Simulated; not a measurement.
# La2Bi2, a composed functional: a self-consistent calculation at fixed positions

Program: an electronic-structure code (development build), plane waves with its own PAW datasets. The cell is a slab in vacuum. It was generated, and needn't be a real material.

## Input

Lengths are in Å, energies in eV and positions fractional. Keys for the starting density, mixing and convergence are left out.

```yaml
crystal:
  lattice:
    - [4.606125, 0.0, 0.0]
    - [2.291713, -3.969969, 0.0]
    - [0.0, 0.0, 22.7190861]
  atoms:
    - { symbol: La, position: [0.042031, 0.111876, 0.37413477] }
    - { symbol: La, position: [0.396871, 0.40038, 0.53655543] }
    - { symbol: Bi, position: [0.752005, 0.781824, 0.45981887] }
    - { symbol: Bi, position: [0.020695, 0.120072, 0.62586523] }
kpoints:
  mp_grid: { grid: [5, 5, 1], shift: [0.0, 0.5, 0.0] }
magnetization:
  spin_polarized: false
scf:
  occupations: { method: fermi_dirac, width: 0.0823 }
  lower_state_search: "off"
hamiltonian:
  pseudopotentials: { kind: paw }
  xc:
    exchange: { pbe: { weight: 1.0, kappa: 0.764, mu: 0.1326 } }
    correlation: pbe
efield:
  axis: 3
  dipole_correction: true
basis:
  ecutwfc: 420
```

## Result

- Free energy: -36802.8862 eV per cell, -9200.7216 eV per atom (its zero depends on the PAW datasets)
- Energy extrapolated to zero smearing: -36802.8003 eV per cell
- Valence electrons: 52
- k-points at the start of the run: 13
- Spin: not polarised

Electrons near each atom are the smooth valence density's integral over a sphere (radii in Å: La 1.40, Bi 1.40). The spheres may overlap, only waves up to 11 Å⁻¹ are summed, and the values aren't ionic charges.

| Atom | Electrons |
|---|---|
| La 1 | 8.13 |
| La 2 | 8.23 |
| Bi 3 | 13.06 |
| Bi 4 | 12.79 |

Long-wave Fourier components of the smooth valence density, as its integral over the cell times exp(-iG·r), in electrons:

| h k l | d, Å | Re | Im |
|---|---|---|---|
| 0 0 1 | 22.719 | -42.8 | 1.67 |
| 0 0 2 | 11.360 | 21.3 | -1.77 |
| 0 0 3 | 7.573 | -0.73 | -0.52 |
| 0 0 4 | 5.680 | -8.84 | 4.37 |
| 0 0 5 | 4.544 | 6.29 | -7.64 |
| 1 0 0 | 3.989 | 11.0 | 3.91 |
| 1 1 0 | 3.979 | 1.37 | -4.76 |
| 0 1 0 | 3.970 | 9.02 | -4.06 |
| 1 0 1 | 3.929 | -3.33 | -2.34 |
| 1 0 -1 | 3.929 | -9.72 | -6.61 |
| 1 1 1 | 3.920 | 2.71 | 6.41 |
| 1 1 -1 | 3.920 | -0.32 | -3.78 |
| 0 1 1 | 3.911 | -0.06 | 1.75 |
| 0 1 -1 | 3.911 | -11.1 | 0.52 |

This state isn't known to be the ground state.
